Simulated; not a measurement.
# BaHSiGaRbTiO3, a composed functional +U: a self-consistent calculation at fixed positions

Program: an electronic-structure code (development build), plane waves with its own PAW datasets. The cell is a stack of two films. It was generated, and needn't be a real material.

## Input

Lengths are in Å, energies in eV and positions fractional. Keys for the starting density, mixing and convergence are left out.

```yaml
crystal:
  lattice:
    - [4.159477, -6.2e-05, -0.066326]
    - [-7.1e-05, 4.666417, 0.151786]
    - [-0.132369, 0.262567, 8.307486]
  atoms:
    - { symbol: Ba, position: [0.85716, 0.535929, 0.260416] }
    - { symbol: H, position: [0.383173, 0.665094, 0.431389] }
    - { symbol: Si, position: [0.377937, 0.078167, 0.093107] }
    - { symbol: Ga, position: [0.376101, 0.00507, 0.43301] }
    - { symbol: Rb, position: [0.489385, 0.196046, 0.669547] }
    - { symbol: Ti, position: [0.980605, 0.672343, 0.873196] }
    - { symbol: O, position: [0.984536, 0.25386, 0.877904] }
    - { symbol: O, position: [0.978115, 0.72464, 0.65848] }
    - { symbol: O, position: [0.483042, 0.709779, 0.868774] }
kpoints:
  mp_grid: { grid: [4, 4, 2], shift: [0.5, 0.5, 0.5] }
magnetization:
  spin_polarized: true
scf:
  occupations: { method: fermi_dirac, width: 0.0555 }
hamiltonian:
  pseudopotentials: { kind: paw }
  xc:
    exchange: { pbe: { weight: 1.0, kappa: 1.088, mu: 0.2666 } }
    correlation: { pbesol: 1.0 }
  hubbard:
    projectors: all-electron-ortho-atomic
    sites: [{ species: Ti, l: d, u_eff: 3.72 }]
total_charge: -2
basis:
  ecutwfc: 420
```

## Result

- Free energy: -18015.9537 eV per cell, -2001.7726 eV per atom (its zero depends on the PAW datasets)
- Energy extrapolated to zero smearing: -18015.9352 eV per cell
- Valence electrons: 69
- k-points at the start of the run: 16
- Spin: collinear, with every site's spin moment under 0.01 μB

Electrons near each atom are the smooth valence density's integral over a sphere (radii in Å: Ba 1.40, H 0.66, Si 1.40, Ga 1.40, Rb 1.40, Ti 1.40, O 0.95). The spheres may overlap, only waves up to 11 Å⁻¹ are summed, and the values aren't ionic charges.

| Atom | Electrons |
|---|---|
| Ba 1 | 7.54 |
| H 2 | 0.74 |
| Si 3 | 3.07 |
| Ga 4 | 12.45 |
| Rb 5 | 7.76 |
| Ti 6 | 11.58 |
| O 7 | 5.65 |
| O 8 | 5.70 |
| O 9 | 5.68 |

Eigenvalues of the Hubbard occupation matrices (spin up; spin down):

- Ti 6 3d: 0.15 0.19 0.25 0.26 0.35; 0.15 0.19 0.25 0.26 0.35

Long-wave Fourier components of the smooth valence density, as its integral over the cell times exp(-iG·r), in electrons:

| h k l | d, Å | Re | Im |
|---|---|---|---|
| 0 0 1 | 8.291 | -0.92 | 12.2 |
| 0 1 0 | 4.659 | 2.12 | 8.10 |
| 0 1 1 | 4.178 | -16.3 | 0.67 |
| 1 0 0 | 4.158 | 1.92 | -3.80 |
| 0 0 2 | 4.146 | -2.81 | 16.9 |
| 0 1 -1 | 3.955 | -7.08 | 6.69 |
| 1 0 -1 | 3.765 | 12.7 | -0.08 |
| 1 0 1 | 3.670 | 10.4 | 12.4 |
| 0 1 2 | 3.201 | 3.28 | -1.48 |
| 1 1 0 | 3.105 | -15.2 | -3.37 |
| 1 -1 0 | 3.100 | -12.1 | -16.7 |
| 0 1 -2 | 3.003 | 15.3 | -1.23 |
| 1 0 -2 | 2.984 | -9.88 | -9.71 |
| 1 -1 -1 | 2.969 | 4.72 | 9.30 |

This state isn't known to be the ground state.
